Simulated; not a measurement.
# Hf4C8Ce4, LDA: a self-consistent calculation at fixed positions

Program: an electronic-structure code (development build), plane waves with its own PAW datasets. The cell is a known structure type with other elements put in, at an estimated volume. It was generated, and needn't be a real material.

## Input

Lengths are in Å, energies in eV and positions fractional. Keys for the starting density, mixing and convergence are left out.

```yaml
crystal:
  lattice:
    - [4.018382, 0.0, 0.0]
    - [0.0, 4.018382, 0.0]
    - [0.0, 0.0, 15.625051]
  atoms:
    - { symbol: Hf, position: [0.148, 0.1533, 0.594] }
    - { symbol: Hf, position: [0.8467, 0.148, 0.344] }
    - { symbol: Hf, position: [0.852, 0.8467, 0.094] }
    - { symbol: Hf, position: [0.1533, 0.852, 0.844] }
    - { symbol: C, position: [0.145, 0.165, 0.4605] }
    - { symbol: C, position: [0.835, 0.145, 0.2105] }
    - { symbol: C, position: [0.855, 0.835, 0.9605] }
    - { symbol: C, position: [0.165, 0.855, 0.7105] }
    - { symbol: C, position: [0.15, 0.647, 0.637] }
    - { symbol: C, position: [0.353, 0.15, 0.387] }
    - { symbol: C, position: [0.85, 0.353, 0.137] }
    - { symbol: C, position: [0.647, 0.85, 0.887] }
    - { symbol: Ce, position: [0.3485, 0.3517, 0.0] }
    - { symbol: Ce, position: [0.6483, 0.3485, 0.75] }
    - { symbol: Ce, position: [0.6515, 0.6483, 0.5] }
    - { symbol: Ce, position: [0.3517, 0.6515, 0.25] }
kpoints:
  mp_grid: { grid: [5, 5, 2], shift: [0.0, 0.0, 0.5] }
magnetization:
  spin_polarized: false
scf:
  occupations: { method: fermi_dirac, width: 0.0172 }
  lower_state_search: "off"
hamiltonian:
  pseudopotentials: { kind: paw }
  xc: lda
basis:
  ecutwfc: 420
```

## Result

- Free energy: -89441.3308 eV per cell, -5590.0832 eV per atom (its zero depends on the PAW datasets)
- Energy extrapolated to zero smearing: -89441.3235 eV per cell
- Valence electrons: 184
- k-points at the start of the run: 7
- Spin: not polarised

Electrons near each atom are the smooth valence density's integral over a sphere (radii in Å: Hf 1.40, C 1.06, Ce 1.40). The spheres may overlap, only waves up to 11 Å⁻¹ are summed, and the values aren't ionic charges.

| Atom | Electrons |
|---|---|
| Hf 1 | 24.66 |
| Hf 2 | 24.66 |
| Hf 3 | 24.66 |
| Hf 4 | 24.66 |
| C 5 | 4.20 |
| C 6 | 4.20 |
| C 7 | 4.20 |
| C 8 | 4.20 |
| C 9 | 4.20 |
| C 10 | 4.20 |
| C 11 | 4.20 |
| C 12 | 4.20 |
| Ce 13 | 9.38 |
| Ce 14 | 9.38 |
| Ce 15 | 9.38 |
| Ce 16 | 9.38 |

Long-wave Fourier components of the smooth valence density, as its integral over the cell times exp(-iG·r), in electrons:

| h k l | d, Å | Re | Im |
|---|---|---|---|
| 0 1 0 | 4.018 | 38.4 | 0.00 |
| 1 0 0 | 4.018 | 38.4 | 0.00 |
| 0 0 4 | 3.906 | -35.9 | -43.6 |
| 0 1 1 | 3.892 | -10.1 | 39.4 |
| 0 1 -1 | 3.892 | 10.1 | 39.4 |
| 1 0 1 | 3.892 | 39.4 | 10.1 |
| 1 0 -1 | 3.892 | -39.4 | 10.1 |
| 0 1 2 | 3.573 | -0.12 | 7.34 |
| 0 1 -2 | 3.573 | -0.12 | -7.34 |
| 1 0 2 | 3.573 | 0.12 | -7.34 |
| 1 0 -2 | 3.573 | 0.12 | 7.34 |
| 0 1 3 | 3.182 | 9.65 | -35.5 |
| 0 1 -3 | 3.182 | -9.65 | -35.5 |
| 1 0 3 | 3.182 | 35.5 | 9.65 |

This state isn't known to be the ground state.
